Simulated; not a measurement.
# OsF2, r2SCAN: a self-consistent calculation at fixed positions

Program: an electronic-structure code (development build), plane waves with its own PAW datasets. The system is an isolated atom, molecule or cluster in a periodic box.

## Input

Lengths are in Å, energies in eV and positions fractional. Keys for the starting density, mixing and convergence are left out.

```yaml
crystal:
  lattice:
    - [12.824101, 0.0, 0.0]
    - [0.0, 12.824101, 0.0]
    - [0.0, 0.0, 12.824101]
  atoms:
    - { symbol: Os, position: [0.5, 0.5, 0.5], spin: 2 }
    - { symbol: F, position: [0.618523355, 0.5, 0.582223269] }
    - { symbol: F, position: [0.381476645, 0.5, 0.582223269] }
kpoints:
  mp_grid: { grid: [1, 1, 1], shift: [0.0, 0.0, 0.0] }
magnetization:
  spin_polarized: true
scf:
  occupations: { method: methfessel_paxton, width: 0.0346 }
hamiltonian:
  pseudopotentials: { kind: paw }
  xc: r2scan
basis:
  ecutwfc: 500
```

## Result

- Free energy: -13010.5516 eV per cell, -4336.8505 eV per atom (its zero depends on the PAW datasets)
- Energy extrapolated to zero smearing: -13010.5516 eV per cell
- Valence electrons: 30
- k-points at the start of the run: 1
- Spin: collinear
- Total spin moment of the cell: about 4.0 μB

Electrons near each atom are the smooth valence density's integral over a sphere (radii in Å: Os 1.40, F 0.96). The spheres may overlap, only waves up to 11 Å⁻¹ are summed, and the values aren't ionic charges. The spin moments are the program's own, from other spheres that don't overlap.

| Atom | Electrons | Spin moment, μB |
|---|---|---|
| Os 1 | 14.74 | 1.66 |
| F 2 | 6.73 | 0.20 |
| F 3 | 6.73 | 0.20 |

Long-wave Fourier components of the smooth valence density, as its integral over the cell times exp(-iG·r), in electrons:

| h k l | d, Å | Re | Im |
|---|---|---|---|
| 0 0 1 | 12.824 | -27.4 | 7.01 |
| 0 1 0 | 12.824 | -29.2 | 0.00 |
| 1 0 0 | 12.824 | -25.5 | 0.00 |
| 0 1 1 | 9.068 | 26.6 | -6.89 |
| 0 1 -1 | 9.068 | 26.6 | 6.89 |
| 1 0 1 | 9.068 | 23.5 | -5.05 |
| 1 0 -1 | 9.068 | 23.5 | 5.05 |
| 1 1 0 | 9.068 | 24.7 | 0.00 |
| 1 -1 0 | 9.068 | 24.7 | 0.00 |
| 1 1 1 | 7.404 | -22.8 | 4.98 |
| 1 1 -1 | 7.404 | -22.8 | -4.98 |
| 1 -1 1 | 7.404 | -22.8 | 4.98 |
| 1 -1 -1 | 7.404 | -22.8 | -4.98 |
| 0 0 2 | 6.412 | 20.6 | -11.6 |

This state isn't known to be the ground state.
